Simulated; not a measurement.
# Cr6As2, PBE: a self-consistent calculation at fixed positions

Program: an electronic-structure code (development build), plane waves with its own PAW datasets. The cell is a known structure type with other elements put in, then strained and with its atoms displaced. It was generated, and needn't be a real material.

## Input

Lengths are in Å, energies in eV and positions fractional. Keys for the starting density, mixing and convergence are left out.

```yaml
crystal:
  lattice:
    - [4.673237, -0.106216, 0.056569]
    - [-0.106216, 4.682965, 0.0191]
    - [0.056569, 0.0191, 4.790411]
  atoms:
    - { symbol: Cr, position: [0.252302, 0.011632, 0.505265] }
    - { symbol: Cr, position: [0.498623, 0.758466, 0.000511] }
    - { symbol: Cr, position: [0.751153, 0.996614, 0.497313] }
    - { symbol: Cr, position: [0.509908, 0.250336, 0.002112] }
    - { symbol: Cr, position: [0.007324, 0.49977, 0.759591] }
    - { symbol: Cr, position: [0.003913, 0.490425, 0.251076] }
    - { symbol: As, position: [0.003679, 0.002844, 0.999242] }
    - { symbol: As, position: [0.505006, 0.507298, 0.507429] }
kpoints:
  mp_grid: { grid: [4, 4, 4], shift: [0.0, 0.0, 0.0] }
magnetization:
  spin_polarized: false
scf:
  occupations: { method: fermi_dirac }
  lower_state_search: "off"
hamiltonian:
  pseudopotentials: { kind: paw }
  xc: pbe
basis:
  ecutwfc: 420
```

## Result

- Free energy: -29978.7796 eV per cell, -3747.3474 eV per atom (its zero depends on the PAW datasets)
- Energy extrapolated to zero smearing: -29978.6481 eV per cell
- Valence electrons: 114
- k-points at the start of the run: 36
- Spin: not polarised

Electrons near each atom are the smooth valence density's integral over a sphere (radii in Å: Cr 1.40, As 1.40). The spheres may overlap, only waves up to 11 Å⁻¹ are summed, and the values aren't ionic charges.

| Atom | Electrons |
|---|---|
| Cr 1 | 13.71 |
| Cr 2 | 13.72 |
| Cr 3 | 13.72 |
| Cr 4 | 13.72 |
| Cr 5 | 13.70 |
| Cr 6 | 13.67 |
| As 7 | 14.49 |
| As 8 | 14.47 |

Long-wave Fourier components of the smooth valence density, as its integral over the cell times exp(-iG·r), in electrons:

| h k l | d, Å | Re | Im |
|---|---|---|---|
| 0 0 1 | 4.789 | 0.66 | 0.62 |
| 0 1 0 | 4.679 | 0.60 | -1.00 |
| 1 0 0 | 4.669 | -0.07 | -0.09 |
| 1 0 1 | 3.384 | 2.59 | -0.39 |
| 1 -1 0 | 3.383 | 0.93 | 1.47 |
| 0 1 1 | 3.362 | 0.53 | -0.46 |
| 0 1 -1 | 3.332 | 1.91 | 0.12 |
| 1 0 -1 | 3.303 | 1.14 | 0.24 |
| 1 1 0 | 3.232 | 0.39 | -1.14 |
| 1 -1 1 | 2.778 | -1.67 | 0.32 |
| 1 -1 -1 | 2.749 | -3.02 | -0.69 |
| 1 1 1 | 2.708 | 0.48 | 0.79 |
| 1 1 -1 | 2.651 | 0.75 | -0.15 |
| 0 0 2 | 2.395 | 32.9 | -0.17 |

This state isn't known to be the ground state.
